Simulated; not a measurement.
# V4Ce2Li2, PBE +U: a self-consistent calculation at fixed positions

Program: an electronic-structure code (development build), plane waves with its own PAW datasets. The cell is a known structure type with other elements put in, at an estimated volume. It was generated, and needn't be a real material.

## Input

Lengths are in Å, energies in eV and positions fractional. Keys for the starting density, mixing and convergence are left out.

```yaml
crystal:
  lattice:
    - [3.96948046, 0.0, 0.0]
    - [1.98474072, -8.06755579, 0.0]
    - [0.0, 0.0, -4.04002896]
  atoms:
    - { symbol: V, position: [0.459, 0.082, 0.75], spin: 2.0 }
    - { symbol: V, position: [0.541, 0.918, 0.25], spin: 2.0 }
    - { symbol: Ce, position: [0.099, 0.802, 0.75], spin: 1.0 }
    - { symbol: Ce, position: [0.901, 0.198, 0.25], spin: 1.0 }
    - { symbol: V, position: [0.754, 0.492, 0.75], spin: 2.0 }
    - { symbol: V, position: [0.246, 0.508, 0.25], spin: 2.0 }
    - { symbol: Li, position: [0.316, 0.368, 0.75] }
    - { symbol: Li, position: [0.684, 0.632, 0.25] }
kpoints:
  mp_grid: { grid: [5, 3, 5], shift: [0.0, 0.5, 0.0] }
magnetization:
  spin_polarized: true
scf:
  occupations: { method: gaussian, width: 0.065 }
  lower_state_search: full
hamiltonian:
  pseudopotentials: { kind: paw }
  xc: pbe
  hubbard:
    projectors: all-electron-ortho-atomic
    sites:
      - { species: Ce, l: f, u_eff: 7.35 }
      - { species: V, l: d, u_eff: 2.46 }
basis:
  ecutwfc: 420
```

## Result

- Free energy: -25192.2393 eV per cell, -3149.0299 eV per atom (its zero depends on the PAW datasets)
- Energy extrapolated to zero smearing: -25192.2343 eV per cell
- Valence electrons: 82
- k-points at the start of the run: 38 (the crystal's symmetry wasn't imposed)
- Spin: collinear
- Total spin moment of the cell: about 0.0 μB

Electrons near each atom are the smooth valence density's integral over a sphere (radii in Å: V 1.40, Ce 1.40, Li 1.40). The spheres may overlap, only waves up to 11 Å⁻¹ are summed, and the values aren't ionic charges. The spin moments are the program's own, from other spheres that don't overlap.

| Atom | Electrons | Spin moment, μB |
|---|---|---|
| V 1 | 12.46 | -2.32 |
| V 2 | 12.46 | 2.32 |
| Ce 3 | 9.58 | 0.99 |
| Ce 4 | 9.58 | -0.99 |
| V 5 | 12.32 | 2.42 |
| V 6 | 12.32 | -2.42 |
| Li 7 | 3.82 | 0.00 |
| Li 8 | 3.82 | 0.00 |

Long-wave Fourier components of the smooth valence density, as its integral over the cell times exp(-iG·r), in electrons:

| h k l | d, Å | Re | Im |
|---|---|---|---|
| 0 1 0 | 8.068 | -0.21 | 0.00 |
| 0 2 0 | 4.034 | 19.1 | 0.00 |
| 1 1 0 | 3.854 | -9.62 | 0.00 |
| 1 0 0 | 3.854 | -9.62 | 0.00 |
| 0 1 1 | 3.612 | 1.89 | 0.00 |
| 0 1 -1 | 3.612 | -1.89 | 0.00 |
| 1 2 0 | 3.194 | -13.3 | 0.00 |
| 1 -1 0 | 3.194 | -13.3 | 0.00 |
| 0 2 1 | 2.854 | 3.39 | 0.00 |
| 0 2 -1 | 2.854 | -3.39 | 0.00 |
| 1 1 1 | 2.789 | 3.83 | 0.00 |
| 1 1 -1 | 2.789 | -3.83 | 0.00 |
| 1 0 1 | 2.789 | -3.83 | 0.00 |
| 1 0 -1 | 2.789 | 3.83 | 0.00 |

This state isn't known to be the ground state. An open f shell has many self-consistent states, and a run often ends in a higher one.
